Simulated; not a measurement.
# Ba3Dy4O9, LDA: a self-consistent calculation at fixed positions

Program: an electronic-structure code (development build), plane waves with its own PAW datasets. The cell is a slab in vacuum. It was generated, and needn't be a real material.

## Input

Lengths are in Å, energies in eV and positions fractional. Keys for the starting density, mixing and convergence are left out.

```yaml
crystal:
  lattice:
    - [8.921239, 0.0, 0.0]
    - [-1.811272, 10.202538, 0.0]
    - [0.0, 0.0, 19.11136886]
  atoms:
    - { symbol: Ba, position: [0.924607, 0.297431, 0.51515976] }
    - { symbol: Ba, position: [0.473283, 0.890652, 0.44476144] }
    - { symbol: Ba, position: [0.667496, 0.590486, 0.4763281] }
    - { symbol: Dy, position: [0.161467, 0.004413, 0.5549428] }
    - { symbol: Dy, position: [0.56185, 0.237422, 0.45466512] }
    - { symbol: Dy, position: [0.105403, 0.66124, 0.5506207] }
    - { symbol: Dy, position: [0.818204, 0.950437, 0.50264291] }
    - { symbol: O, position: [0.64389, 0.803289, 0.54029695] }
    - { symbol: O, position: [0.642738, 0.376846, 0.53973246] }
    - { symbol: O, position: [0.676878, 0.091196, 0.50097801] }
    - { symbol: O, position: [0.323061, 0.589071, 0.51898687] }
    - { symbol: O, position: [0.306746, 0.855437, 0.55523856] }
    - { symbol: O, position: [0.340059, 0.15942, 0.5117875] }
    - { symbol: O, position: [0.055976, 0.535577, 0.46212318] }
    - { symbol: O, position: [0.019084, 0.832193, 0.50990483] }
    - { symbol: O, position: [0.047103, 0.097792, 0.47283923] }
kpoints:
  mp_grid: { grid: [2, 2, 1], shift: [0.5, 0.5, 0.0] }
magnetization:
  spin_polarized: false
scf:
  occupations: { method: fermi_dirac }
  lower_state_search: "off"
hamiltonian:
  pseudopotentials: { kind: paw }
  xc: lda
efield:
  axis: 3
  dipole_correction: true
  amplitude: -0.153
basis:
  ecutwfc: 420
```

## Result

- Free energy: -63890.1548 eV per cell, -3993.1347 eV per atom (its zero depends on the PAW datasets)
- Energy extrapolated to zero smearing: -63888.5707 eV per cell
- Valence electrons: 164
- k-points at the start of the run: 2
- Spin: not polarised

Electrons near each atom are the smooth valence density's integral over a sphere (radii in Å: Ba 1.40, Dy 1.40, O 0.95). The spheres may overlap, only waves up to 11 Å⁻¹ are summed, and the values aren't ionic charges.

| Atom | Electrons |
|---|---|
| Ba 1 | 7.36 |
| Ba 2 | 7.37 |
| Ba 3 | 7.37 |
| Dy 4 | 18.17 |
| Dy 5 | 18.10 |
| Dy 6 | 18.05 |
| Dy 7 | 18.21 |
| O 8 | 5.55 |
| O 9 | 5.51 |
| O 10 | 5.64 |
| O 11 | 5.34 |
| O 12 | 5.51 |
| O 13 | 5.48 |
| O 14 | 5.45 |
| O 15 | 5.60 |
| O 16 | 5.52 |

Long-wave Fourier components of the smooth valence density, as the integral over the cell of the density times exp(-iG·r), in electrons:

| h k l | d, Å | Re | Im |
|---|---|---|---|
| 0 0 1 | 19.111 | -157 | 8.19 |
| 0 1 0 | 10.203 | 31.6 | 8.51 |
| 0 0 2 | 9.556 | 138 | -15.3 |
| 0 1 1 | 9.000 | -39.8 | -4.91 |
| 0 1 -1 | 9.000 | -20.9 | -10.5 |
| 1 0 0 | 8.784 | 8.98 | 0.54 |
| 1 0 1 | 7.981 | 1.25 | 9.14 |
| 1 0 -1 | 7.981 | -19.2 | -12.6 |
| 1 -1 0 | 7.319 | -12.5 | -19.9 |
| 0 1 2 | 6.974 | 44.4 | 0.33 |
| 0 1 -2 | 6.974 | 9.14 | 10.7 |
| 1 -1 1 | 6.835 | 14.9 | 18.9 |
| 1 -1 -1 | 6.835 | 7.20 | 17.4 |
| 1 0 2 | 6.467 | -9.78 | -14.7 |

This state isn't known to be the ground state. Spin polarisation was switched off, and a magnetic state may lie much lower.
